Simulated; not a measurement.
# Ir2InO8Rb, PBE: a self-consistent calculation at fixed positions

Program: an electronic-structure code (development build), plane waves with its own PAW datasets. The cell is a known structure type with other elements put in, at an estimated volume. It was generated, and needn't be a real material.

## Input

Lengths are in Å, energies in eV and positions fractional. Keys for the starting density, mixing and convergence are left out.

```yaml
crystal:
  lattice:
    - [5.772036, 0.0, 0.0]
    - [-2.886018, 4.99873, 0.0]
    - [0.0, 0.0, 7.564076]
  atoms:
    - { symbol: Ir, position: [0.3333, 0.6667, 0.24013] }
    - { symbol: Ir, position: [0.6667, 0.3333, 0.75987] }
    - { symbol: In, position: [0.0, 0.0, 0.0] }
    - { symbol: O, position: [0.3333, 0.6667, 0.4935] }
    - { symbol: O, position: [0.6667, 0.3333, 0.5065] }
    - { symbol: Rb, position: [0.0, 0.0, 0.5] }
    - { symbol: O, position: [0.151, 0.302, 0.1738] }
    - { symbol: O, position: [0.698, 0.849, 0.1738] }
    - { symbol: O, position: [0.151, 0.849, 0.1738] }
    - { symbol: O, position: [0.302, 0.151, 0.8262] }
    - { symbol: O, position: [0.849, 0.698, 0.8262] }
    - { symbol: O, position: [0.849, 0.151, 0.8262] }
kpoints:
  mp_grid: { grid: [4, 4, 3], shift: [0.0, 0.0, 0.5] }
magnetization:
  spin_polarized: false
scf:
  occupations: { method: fermi_dirac }
  lower_state_search: "off"
hamiltonian:
  pseudopotentials: { kind: paw }
  xc: pbe
basis:
  ecutwfc: 420
```

## Result

- Free energy: -37261.8693 eV per cell, -3105.1558 eV per atom (its zero depends on the PAW datasets)
- Energy extrapolated to zero smearing: -37261.7062 eV per cell
- Valence electrons: 104
- k-points at the start of the run: 17
- Spin: not polarised

Electrons near each atom are the smooth valence density's integral over a sphere (radii in Å: Ir 1.40, In 1.40, O 0.95, Rb 1.40). The spheres may overlap, only waves up to 11 Å⁻¹ are summed, and the values aren't ionic charges.

| Atom | Electrons |
|---|---|
| Ir 1 | 16.35 |
| Ir 2 | 16.35 |
| In 3 | 12.29 |
| O 4 | 5.45 |
| O 5 | 5.45 |
| Rb 6 | 7.48 |
| O 7 | 5.66 |
| O 8 | 5.66 |
| O 9 | 5.67 |
| O 10 | 5.66 |
| O 11 | 5.66 |
| O 12 | 5.67 |

Long-wave Fourier components of the smooth valence density, as its integral over the cell times exp(-iG·r), in electrons:

| h k l | d, Å | Re | Im |
|---|---|---|---|
| 0 0 1 | 7.564 | 10.1 | 0.00 |
| 0 1 0 | 4.999 | 7.06 | 0.00 |
| 1 0 0 | 4.999 | 7.06 | 0.00 |
| 1 -1 0 | 4.999 | 7.05 | 0.00 |
| 0 1 1 | 4.170 | 39.8 | 0.00 |
| 0 1 -1 | 4.170 | -15.8 | 0.00 |
| 1 0 1 | 4.170 | -15.8 | 0.00 |
| 1 0 -1 | 4.170 | 39.8 | 0.00 |
| 1 -1 1 | 4.170 | 39.8 | 0.00 |
| 1 -1 -1 | 4.170 | -15.8 | 0.00 |
| 0 0 2 | 3.782 | -16.2 | 0.00 |
| 0 1 2 | 3.016 | 19.0 | 0.00 |
| 0 1 -2 | 3.016 | 6.21 | 0.00 |
| 1 0 2 | 3.016 | 6.21 | 0.00 |

This state isn't known to be the ground state.
